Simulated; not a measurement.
# PbV2I4, HSE06: a self-consistent calculation at fixed positions

Program: an electronic-structure code (development build), plane waves with its own PAW datasets. The cell is a known structure type with other elements put in, at an estimated volume. It was generated, and needn't be a real material.

## Input

Lengths are in Å, energies in eV and positions fractional. Keys for the starting density, mixing and convergence are left out.

```yaml
crystal:
  lattice:
    - [6.22012, 0.0, 0.0]
    - [0.0, 6.22012, 0.0]
    - [0.0, 0.0, 6.22012]
  atoms:
    - { symbol: Pb, position: [0.0, 0.0, 0.0] }
    - { symbol: V, position: [0.0, 0.5, 0.5] }
    - { symbol: V, position: [0.5, 0.0, 0.5] }
    - { symbol: I, position: [0.27, 0.27, 0.225] }
    - { symbol: I, position: [0.27, 0.73, 0.775] }
    - { symbol: I, position: [0.73, 0.73, 0.225] }
    - { symbol: I, position: [0.73, 0.27, 0.775] }
kpoints:
  mp_grid: { grid: [2, 2, 2], shift: [0, 0, 0] }
magnetization:
  spin_polarized: false
scf:
  occupations: { method: cold, width: 0.0385 }
hamiltonian:
  pseudopotentials: { kind: paw }
  xc: hse06
basis:
  ecutwfc: 420
```

## Result

The hybrid ran on the mesh above. Its free energy and density were then corrected to a 3×3×3 mesh, by adding the change that a PBE run showed between the two meshes.

- Free energy: -47798.2731 eV per cell, -6828.3247 eV per atom (its zero depends on the PAW datasets)
- Valence electrons: 108
- k-points at the start of the run: 6
- Spin: not polarised

Electrons near each atom are the smooth valence density's integral over a sphere (radii in Å: Pb 1.40, V 1.40, I 1.40). The spheres may overlap, only waves up to 11 Å⁻¹ are summed, and the values aren't ionic charges.

| Atom | Electrons |
|---|---|
| Pb 1 | 12.21 |
| V 2 | 11.89 |
| V 3 | 11.89 |
| I 4 | 15.20 |
| I 5 | 15.20 |
| I 6 | 15.20 |
| I 7 | 15.20 |

Long-wave Fourier components of the smooth valence density, as its integral over the cell times exp(-iG·r), in electrons:

| h k l | d, Å | Re | Im |
|---|---|---|---|
| 0 0 1 | 6.220 | -2.05 | 0.00 |
| 0 1 0 | 6.220 | 4.28 | 0.00 |
| 1 0 0 | 6.220 | 4.28 | 0.00 |
| 0 1 1 | 4.398 | 8.99 | 0.00 |
| 0 1 -1 | 4.398 | 8.99 | 0.00 |
| 1 0 1 | 4.398 | 8.99 | 0.00 |
| 1 0 -1 | 4.398 | 8.99 | 0.00 |
| 1 1 0 | 4.398 | -9.67 | 0.00 |
| 1 -1 0 | 4.398 | -9.67 | 0.00 |
| 1 1 1 | 3.591 | 27.6 | 45.3 |
| 1 1 -1 | 3.591 | 27.6 | -45.3 |
| 1 -1 1 | 3.591 | 27.6 | -45.3 |
| 1 -1 -1 | 3.591 | 27.6 | 45.3 |
| 0 0 2 | 3.110 | -14.5 | 0.00 |

This state isn't known to be the ground state.
